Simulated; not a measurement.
# Pt6Cd3Sr6, LDA: a self-consistent calculation at fixed positions

Program: an electronic-structure code (development build), plane waves with its own PAW datasets. The cell is a slab in vacuum. It was generated, and needn't be a real material.

## Input

Lengths are in Å, energies in eV and positions fractional. Keys for the starting density, mixing and convergence are left out.

```yaml
crystal:
  lattice:
    - [4.475197, 0.0, 0.0]
    - [2.209324, 5.347711, 0.0]
    - [0.0, 0.0, 25.89846]
  atoms:
    - { symbol: Pt, position: [0.242115, 0.36288, 0.168816] }
    - { symbol: Pt, position: [0.923891, 0.993688, 0.35812] }
    - { symbol: Pt, position: [0.616359, 0.54267, 0.541539] }
    - { symbol: Pt, position: [0.382056, 0.098514, 0.078053] }
    - { symbol: Pt, position: [0.061019, 0.681395, 0.268144] }
    - { symbol: Pt, position: [0.782051, 0.310604, 0.45451] }
    - { symbol: Cd, position: [0.939327, 0.932728, 0.026348] }
    - { symbol: Cd, position: [0.690198, 0.533714, 0.214857] }
    - { symbol: Cd, position: [0.350154, 0.136673, 0.408323] }
    - { symbol: Sr, position: [0.945255, 0.952582, 0.158146] }
    - { symbol: Sr, position: [0.642684, 0.51335, 0.345495] }
    - { symbol: Sr, position: [0.34926, 0.117927, 0.533202] }
    - { symbol: Sr, position: [0.678348, 0.535611, 0.084106] }
    - { symbol: Sr, position: [0.372926, 0.090318, 0.271283] }
    - { symbol: Sr, position: [0.053105, 0.685668, 0.456419] }
kpoints:
  mp_grid: { grid: [4, 4, 1], shift: [0.0, 0.5, 0.0] }
magnetization:
  spin_polarized: false
scf:
  occupations: { method: fermi_dirac }
  lower_state_search: "off"
hamiltonian:
  pseudopotentials: { kind: paw }
  xc: lda
basis:
  ecutwfc: 420
```

## Result

- Free energy: -118496.6728 eV per cell, -7899.7782 eV per atom (its zero depends on the PAW datasets)
- Energy extrapolated to zero smearing: -118496.5429 eV per cell
- Valence electrons: 228
- k-points at the start of the run: 8
- Spin: not polarised

Electrons near each atom are the smooth valence density's integral over a sphere (radii in Å: Pt 1.40, Cd 1.40, Sr 1.40). The spheres may overlap, only waves up to 11 Å⁻¹ are summed, and the values aren't ionic charges.

| Atom | Electrons |
|---|---|
| Pt 1 | 17.01 |
| Pt 2 | 17.00 |
| Pt 3 | 16.91 |
| Pt 4 | 16.96 |
| Pt 5 | 17.00 |
| Pt 6 | 17.09 |
| Cd 7 | 18.75 |
| Cd 8 | 19.03 |
| Cd 9 | 19.01 |
| Sr 10 | 8.13 |
| Sr 11 | 8.17 |
| Sr 12 | 8.06 |
| Sr 13 | 8.08 |
| Sr 14 | 8.14 |
| Sr 15 | 8.15 |

Long-wave Fourier components of the smooth valence density, as its integral over the cell times exp(-iG·r), in electrons:

| h k l | d, Å | Re | Im |
|---|---|---|---|
| 0 0 1 | 25.898 | -28.0 | -121 |
| 0 0 2 | 12.949 | 23.4 | -8.95 |
| 0 0 3 | 8.633 | -19.6 | -26.9 |
| 0 0 4 | 6.475 | 15.3 | -6.48 |
| 0 1 0 | 5.348 | 2.35 | -16.2 |
| 0 1 1 | 5.237 | 12.5 | 16.3 |
| 0 1 -1 | 5.237 | 23.3 | 11.8 |
| 0 0 5 | 5.180 | 14.5 | -16.2 |
| 0 1 2 | 4.943 | 27.8 | 1.33 |
| 0 1 -2 | 4.943 | 21.8 | -36.7 |
| 0 1 3 | 4.546 | 14.7 | -24.0 |
| 0 1 -3 | 4.546 | 79.1 | 63.1 |
| 0 0 6 | 4.316 | -12.1 | -36.4 |
| 1 0 0 | 4.136 | 4.66 | 9.70 |

This state isn't known to be the ground state.
